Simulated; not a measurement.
# Se2Mn2Na2, PBE +U with spin-orbit coupling: a self-consistent calculation at fixed positions

Program: an electronic-structure code (development build), plane waves with its own PAW datasets. The cell is a known structure type with other elements put in, then strained and with its atoms displaced. It was generated, and needn't be a real material.

## Input

Lengths are in Å, energies in eV and positions fractional. Keys for the starting density, mixing and convergence are left out.

```yaml
crystal:
  lattice:
    - [4.395112, -0.009363, 0.001698]
    - [-0.009363, 4.383528, 0.004339]
    - [0.002857, 0.007301, 7.355658]
  atoms:
    - { symbol: Se, position: [0.982681, 0.478618, 0.210094] }
    - { symbol: Se, position: [0.481782, 0.991618, 0.788629] }
    - { symbol: Mn, position: [0.99451, 0.993925, 0.001216], spin: 4.5, spin_axis: [0.00039, 0.00099, 1.0] }
    - { symbol: Mn, position: [0.500163, 0.488652, 0.003817], spin: 4.5, spin_axis: [0.00039, 0.00099, 1.0] }
    - { symbol: Na, position: [0.026646, 0.505654, 0.638426] }
    - { symbol: Na, position: [0.485592, 0.996509, 0.349597] }
kpoints:
  mp_grid: { grid: [4, 4, 3], shift: [0.5, 0.0, 0.0] }
magnetization:
  noncollinear: true
  spin_orbit: true
scf:
  occupations: { method: fermi_dirac }
hamiltonian:
  pseudopotentials: { kind: paw_fr }
  xc: pbe
  hubbard:
    projectors: all-electron-ortho-atomic
    sites: [{ species: Mn, l: d, u_eff: 4.34 }]
basis:
  ecutwfc: 420
```

## Result

- Free energy: -21708.8735 eV per cell, -3618.1456 eV per atom (its zero depends on the PAW datasets)
- Energy extrapolated to zero smearing: -21708.8365 eV per cell
- Valence electrons: 80
- k-points at the start of the run: 48
- Spin: spinor wavefunctions
- Total spin moment of the cell: about (0.1, -0.5, 8.7) μB

Electrons near each atom are the smooth valence density's integral over a sphere (radii in Å: Se 1.40, Mn 1.40, Na 1.40). The spheres may overlap, only waves up to 11 Å⁻¹ are summed, and the values aren't ionic charges. The spin moments are the program's own, under a smooth weight round each atom that overlaps its neighbours', so an atom can show some of a neighbour's spin and they needn't add up to the total.

| Atom | Electrons | Spin moment (x, y, z), μB |
|---|---|---|
| Se 1 | 15.07 | 0.00, 0.00, 0.05 |
| Se 2 | 15.05 | 0.00, 0.00, 0.05 |
| Mn 3 | 13.90 | 0.05, -0.23, 4.06 |
| Mn 4 | 14.10 | 0.04, -0.20, 3.52 |
| Na 5 | 8.21 | 0.00, 0.00, 0.00 |
| Na 6 | 8.24 | 0.00, 0.00, 0.00 |

Eigenvalues of the Hubbard occupation matrices (spin and orbital together):

- Mn 3 3d: 0.04 0.06 0.10 0.11 0.13 0.99 0.99 0.99 1.00 1.00
- Mn 4 3d: 0.01 0.04 0.05 0.05 0.76 0.97 0.98 0.98 0.98 0.99

Long-wave Fourier components of the smooth valence density, as its integral over the cell times exp(-iG·r), in electrons:

| h k l | d, Å | Re | Im |
|---|---|---|---|
| 0 0 1 | 7.356 | 24.9 | -0.80 |
| 1 0 0 | 4.395 | -0.19 | -1.58 |
| 0 1 0 | 4.383 | 0.04 | -1.06 |
| 1 0 1 | 3.774 | 2.65 | -10.9 |
| 1 0 -1 | 3.772 | -3.51 | 14.0 |
| 0 1 1 | 3.769 | -2.09 | 11.9 |
| 0 1 -1 | 3.762 | 2.57 | -13.7 |
| 0 0 2 | 3.678 | -2.06 | -1.19 |
| 1 -1 0 | 3.110 | -14.6 | -0.79 |
| 1 1 0 | 3.097 | -14.0 | -2.45 |
| 1 -1 -1 | 2.866 | 23.1 | -1.17 |
| 1 -1 1 | 2.864 | 22.8 | -1.14 |
| 1 1 1 | 2.856 | 20.6 | -0.16 |
| 1 1 -1 | 2.852 | 25.2 | 0.08 |

This state isn't known to be the ground state.
